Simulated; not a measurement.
# Ba3In2O5, a composed functional: a self-consistent calculation at fixed positions

Program: an electronic-structure code (development build), plane waves with its own PAW datasets. The cell is a crystal's, with a point defect. It was generated, and needn't be a real material.

## Input

Lengths are in Å, energies in eV and positions fractional. Keys for the starting density, mixing and convergence are left out.

```yaml
crystal:
  lattice:
    - [0.101173, 4.071923, 0.043338]
    - [3.993949, 0.101173, -0.006498]
    - [2.06437, 1.974448, -10.57714]
  atoms:
    - { symbol: Ba, position: [0.510867, 0.497388, 0.999939] }
    - { symbol: In, position: [0.10694, 0.096771, 0.798557] }
    - { symbol: In, position: [0.901258, 0.894012, 0.20485] }
    - { symbol: O, position: [0.198617, 0.19996, 0.60246] }
    - { symbol: O, position: [0.80155, 0.802183, 0.39276] }
    - { symbol: Ba, position: [0.685398, 0.68135, 0.633861] }
    - { symbol: Ba, position: [0.321056, 0.314305, 0.365121] }
    - { symbol: O, position: [0.083768, 0.596844, 0.831957] }
    - { symbol: O, position: [0.577296, 0.083028, 0.831703] }
    - { symbol: O, position: [0.917742, 0.415522, 0.170687] }
kpoints:
  mp_grid: { grid: [5, 5, 2], shift: [0.5, 0.0, 0.0] }
magnetization:
  spin_polarized: false
scf:
  occupations: { method: fermi_dirac, width: 0.0158 }
  lower_state_search: "off"
hamiltonian:
  pseudopotentials: { kind: paw }
  xc: { exchange: { rpbe: 0.75, pbe: 0.25 }, correlation: lda }
basis:
  ecutwfc: 420
```

## Result

- Free energy: -32270.2970 eV per cell, -3227.0297 eV per atom (its zero depends on the PAW datasets)
- Energy extrapolated to zero smearing: -32270.2965 eV per cell
- Valence electrons: 86
- k-points at the start of the run: 26
- Spin: not polarised

Electrons near each atom are the smooth valence density's integral over a sphere (radii in Å: Ba 1.40, In 1.40, O 0.95). The spheres may overlap, only waves up to 11 Å⁻¹ are summed, and the values aren't ionic charges.

| Atom | Electrons |
|---|---|
| Ba 1 | 7.48 |
| In 2 | 12.10 |
| In 3 | 12.02 |
| O 4 | 5.71 |
| O 5 | 5.73 |
| Ba 6 | 7.46 |
| Ba 7 | 7.48 |
| O 8 | 5.81 |
| O 9 | 5.79 |
| O 10 | 5.76 |

Long-wave Fourier components of the smooth valence density, as its integral over the cell times exp(-iG·r), in electrons:

| h k l | d, Å | Re | Im |
|---|---|---|---|
| 0 0 1 | 10.594 | 3.46 | 4.83 |
| 0 0 2 | 5.297 | -18.4 | 5.24 |
| 1 0 0 | 4.010 | 12.8 | 2.46 |
| 1 0 1 | 3.979 | 13.3 | -2.99 |
| 0 1 1 | 3.924 | 4.09 | 3.12 |
| 0 1 0 | 3.918 | 4.46 | -1.88 |
| 1 0 -1 | 3.558 | -10.5 | 5.35 |
| 0 0 3 | 3.531 | -12.5 | 0.74 |
| 1 0 2 | 3.493 | -10.0 | -4.77 |
| 0 1 2 | 3.480 | -10.4 | 4.61 |
| 0 1 -1 | 3.468 | -9.43 | -4.78 |
| 1 0 -2 | 2.966 | -19.0 | 2.48 |
| 1 1 1 | 2.923 | 20.2 | 0.01 |
| 0 1 3 | 2.911 | -10.9 | 1.71 |

This state isn't known to be the ground state.
